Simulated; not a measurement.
# Rb2HoCl6Li, r2SCAN: a self-consistent calculation at fixed positions

Program: an electronic-structure code (development build), plane waves with its own PAW datasets. The cell is a known structure type with other elements put in, at an estimated volume. It was generated, and needn't be a real material.

## Input

Lengths are in Å, energies in eV and positions fractional. Keys for the starting density, mixing and convergence are left out.

```yaml
crystal:
  lattice:
    - [0.0, 5.12545659, 5.12545659]
    - [5.12545659, 0.0, 5.12545659]
    - [5.12545659, 5.12545659, 0.0]
  atoms:
    - { symbol: Rb, position: [0.75, 0.75, 0.75] }
    - { symbol: Rb, position: [0.25, 0.25, 0.25] }
    - { symbol: Ho, position: [0.5, 0.5, 0.5] }
    - { symbol: Cl, position: [0.26496, 0.73504, 0.73504] }
    - { symbol: Cl, position: [0.73504, 0.26496, 0.73504] }
    - { symbol: Cl, position: [0.73504, 0.26496, 0.26496] }
    - { symbol: Cl, position: [0.26496, 0.73504, 0.26496] }
    - { symbol: Cl, position: [0.73504, 0.73504, 0.26496] }
    - { symbol: Cl, position: [0.26496, 0.26496, 0.73504] }
    - { symbol: Li, position: [0.0, 0.0, 0.0] }
kpoints:
  mp_grid: { grid: [3, 3, 3], shift: [0.0, 0.0, 0.0] }
magnetization:
  spin_polarized: true
scf:
  occupations: { method: fermi_dirac }
hamiltonian:
  pseudopotentials: { kind: paw }
  xc: r2scan
basis:
  ecutwfc: 500
```

## Result

- Free energy: -24616.8023 eV per cell, -2461.6802 eV per atom (its zero depends on the PAW datasets)
- Energy extrapolated to zero smearing: -24616.8023 eV per cell
- Valence electrons: 84
- k-points at the start of the run: 14 (the crystal's symmetry wasn't imposed)
- Spin: collinear
- Total spin moment of the cell: about 4.0 μB

Electrons near each atom are the smooth valence density's integral over a sphere (radii in Å: Rb 1.40, Ho 1.40, Cl 1.28, Li 1.40). The spheres may overlap, only waves up to 11 Å⁻¹ are summed, and the values aren't ionic charges. The spin moments are the program's own, from other spheres that don't overlap.

| Atom | Electrons | Spin moment, μB |
|---|---|---|
| Rb 1 | 7.44 | 0.00 |
| Rb 2 | 7.44 | 0.00 |
| Ho 3 | 19.28 | 3.91 |
| Cl 4 | 6.33 | 0.01 |
| Cl 5 | 6.33 | 0.01 |
| Cl 6 | 6.33 | 0.01 |
| Cl 7 | 6.33 | 0.01 |
| Cl 8 | 6.33 | 0.01 |
| Cl 9 | 6.33 | 0.01 |
| Li 10 | 2.37 | 0.00 |

Long-wave Fourier components of the smooth valence density, as its integral over the cell times exp(-iG·r), in electrons:

| h k l | d, Å | Re | Im |
|---|---|---|---|
| 0 0 1 | 5.918 | -19.1 | 0.00 |
| 0 1 0 | 5.918 | -19.1 | 0.00 |
| 1 0 0 | 5.918 | -19.1 | 0.00 |
| 1 1 1 | 5.918 | -19.1 | 0.00 |
| 0 1 1 | 5.125 | 18.0 | 0.00 |
| 1 0 1 | 5.125 | 18.0 | 0.00 |
| 1 1 0 | 5.125 | 18.0 | 0.00 |
| 0 1 -1 | 3.624 | 18.6 | 0.00 |
| 1 0 -1 | 3.624 | 18.6 | 0.00 |
| 1 1 2 | 3.624 | 18.6 | 0.00 |
| 1 2 1 | 3.624 | 18.6 | 0.00 |
| 1 -1 0 | 3.624 | 18.6 | 0.00 |
| 2 1 1 | 3.624 | 18.6 | 0.00 |
| 0 1 2 | 3.091 | -11.2 | 0.00 |

This state isn't known to be the ground state. An open f shell has many self-consistent states, and a run often ends in a higher one.
